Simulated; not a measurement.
# Yb4Mn3Al4, PBE: a self-consistent calculation at fixed positions

Program: an electronic-structure code (development build), plane waves with its own PAW datasets. The cell is a crystal's, with a point defect. It was generated, and needn't be a real material.

## Input

Lengths are in Å, energies in eV and positions fractional. Keys for the starting density, mixing and convergence are left out.

```yaml
crystal:
  lattice:
    - [6.611081, -0.021292, -0.002858]
    - [-0.012993, 3.985827, 0.02338]
    - [-0.003337, 0.044727, 7.499061]
  atoms:
    - { symbol: Yb, position: [0.031586, 0.248485, 0.678717] }
    - { symbol: Yb, position: [0.466256, 0.756032, 0.175083] }
    - { symbol: Yb, position: [0.534607, 0.246626, 0.819871] }
    - { symbol: Yb, position: [0.968719, 0.742799, 0.3268] }
    - { symbol: Mn, position: [0.238053, 0.742478, 0.876676] }
    - { symbol: Mn, position: [0.755968, 0.249342, 0.125257] }
    - { symbol: Mn, position: [0.731905, 0.757739, 0.623346] }
    - { symbol: Al, position: [0.143597, 0.251006, 0.056974] }
    - { symbol: Al, position: [0.366254, 0.743564, 0.560837] }
    - { symbol: Al, position: [0.635612, 0.252685, 0.437682] }
    - { symbol: Al, position: [0.865973, 0.746331, 0.939512] }
kpoints:
  mp_grid: { grid: [3, 5, 3], shift: [0.0, 0.0, 0.0] }
magnetization:
  spin_polarized: false
scf:
  occupations: { method: fermi_dirac }
  lower_state_search: "off"
hamiltonian:
  pseudopotentials: { kind: paw }
  xc: pbe
basis:
  ecutwfc: 420
```

## Result

- Free energy: -69025.4407 eV per cell, -6275.0401 eV per atom (its zero depends on the PAW datasets)
- Energy extrapolated to zero smearing: -69025.0912 eV per cell
- Valence electrons: 153
- k-points at the start of the run: 23
- Spin: not polarised

Electrons near each atom are the smooth valence density's integral over a sphere (radii in Å: Yb 1.40, Mn 1.40, Al 1.40). The spheres may overlap, only waves up to 11 Å⁻¹ are summed, and the values aren't ionic charges.

| Atom | Electrons |
|---|---|
| Yb 1 | 22.24 |
| Yb 2 | 22.25 |
| Yb 3 | 22.31 |
| Yb 4 | 22.20 |
| Mn 5 | 14.81 |
| Mn 6 | 14.77 |
| Mn 7 | 14.81 |
| Al 8 | 2.34 |
| Al 9 | 2.27 |
| Al 10 | 2.37 |
| Al 11 | 2.44 |

Long-wave Fourier components of the smooth valence density, as its integral over the cell times exp(-iG·r), in electrons:

| h k l | d, Å | Re | Im |
|---|---|---|---|
| 0 0 1 | 7.499 | 9.60 | 10.4 |
| 1 0 0 | 6.611 | 0.03 | 13.8 |
| 1 0 -1 | 4.961 | -37.9 | -9.07 |
| 1 0 1 | 4.957 | -20.6 | -10.2 |
| 0 1 0 | 3.986 | 0.39 | 12.1 |
| 0 0 2 | 3.749 | -41.2 | -11.7 |
| 0 1 1 | 3.537 | 38.7 | -7.57 |
| 0 1 -1 | 3.502 | -38.5 | -8.68 |
| 1 -1 0 | 3.423 | -13.6 | 1.71 |
| 1 1 0 | 3.404 | 10.1 | 0.07 |
| 2 0 0 | 3.305 | 30.2 | -3.56 |
| 1 0 -2 | 3.263 | -19.7 | -3.20 |
| 1 0 2 | 3.260 | 20.6 | 2.94 |
| 1 -1 -1 | 3.127 | -26.3 | -8.62 |

This state isn't known to be the ground state.
